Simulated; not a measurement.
# AuLu, PBE: a self-consistent calculation at fixed positions

Program: an electronic-structure code (development build), plane waves with its own PAW datasets. The cell matches entry 1510226 of the Crystallography Open Database, at 1.047 times its volume per atom.

## Input

Lengths are in Å, energies in eV and positions fractional. Keys for the starting density, mixing and convergence are left out.

```yaml
crystal:
  lattice:
    - [3.549446, 0.0, 0.0]
    - [0.0, 3.549446, 0.0]
    - [0.0, 0.0, 3.549446]
  atoms:
    - { symbol: Au, position: [0.0, 0.0, 0.0] }
    - { symbol: Lu, position: [0.5, 0.5, 0.5] }
kpoints:
  mp_grid: { grid: [5, 5, 5], shift: [0.0, 0.0, 0.0] }
magnetization:
  spin_polarized: false
scf:
  occupations: { method: fermi_dirac, width: 0.0206 }
  lower_state_search: "off"
hamiltonian:
  pseudopotentials: { kind: paw }
  xc: pbe
basis:
  ecutwfc: 420
```

## Result

- Free energy: -27883.5101 eV per cell, -13941.7550 eV per atom (its zero depends on the PAW datasets)
- Energy extrapolated to zero smearing: -27883.5081 eV per cell
- Valence electrons: 44
- k-points at the start of the run: 10
- Spin: not polarised

Electrons near each atom are the smooth valence density's integral over a sphere (radii in Å: Au 1.40, Lu 1.40). The spheres may overlap, only waves up to 11 Å⁻¹ are summed, and the values aren't ionic charges.

| Atom | Electrons |
|---|---|
| Au 1 | 17.91 |
| Lu 2 | 22.82 |

Long-wave Fourier components of the smooth valence density, as its integral over the cell times exp(-iG·r), in electrons:

| h k l | d, Å | Re | Im |
|---|---|---|---|
| 0 0 1 | 3.549 | -5.34 | 0.00 |
| 0 1 0 | 3.549 | -5.34 | 0.00 |
| 1 0 0 | 3.549 | -5.34 | 0.00 |
| 0 1 1 | 2.510 | 24.9 | 0.00 |
| 0 1 -1 | 2.510 | 24.9 | 0.00 |
| 1 0 1 | 2.510 | 24.9 | 0.00 |
| 1 0 -1 | 2.510 | 24.9 | 0.00 |
| 1 1 0 | 2.510 | 24.9 | 0.00 |
| 1 -1 0 | 2.510 | 24.9 | 0.00 |
| 1 1 1 | 2.049 | -5.71 | 0.00 |
| 1 1 -1 | 2.049 | -5.71 | 0.00 |
| 1 -1 1 | 2.049 | -5.71 | 0.00 |
| 1 -1 -1 | 2.049 | -5.71 | 0.00 |
| 0 0 2 | 1.775 | 16.5 | 0.00 |

This state isn't known to be the ground state.
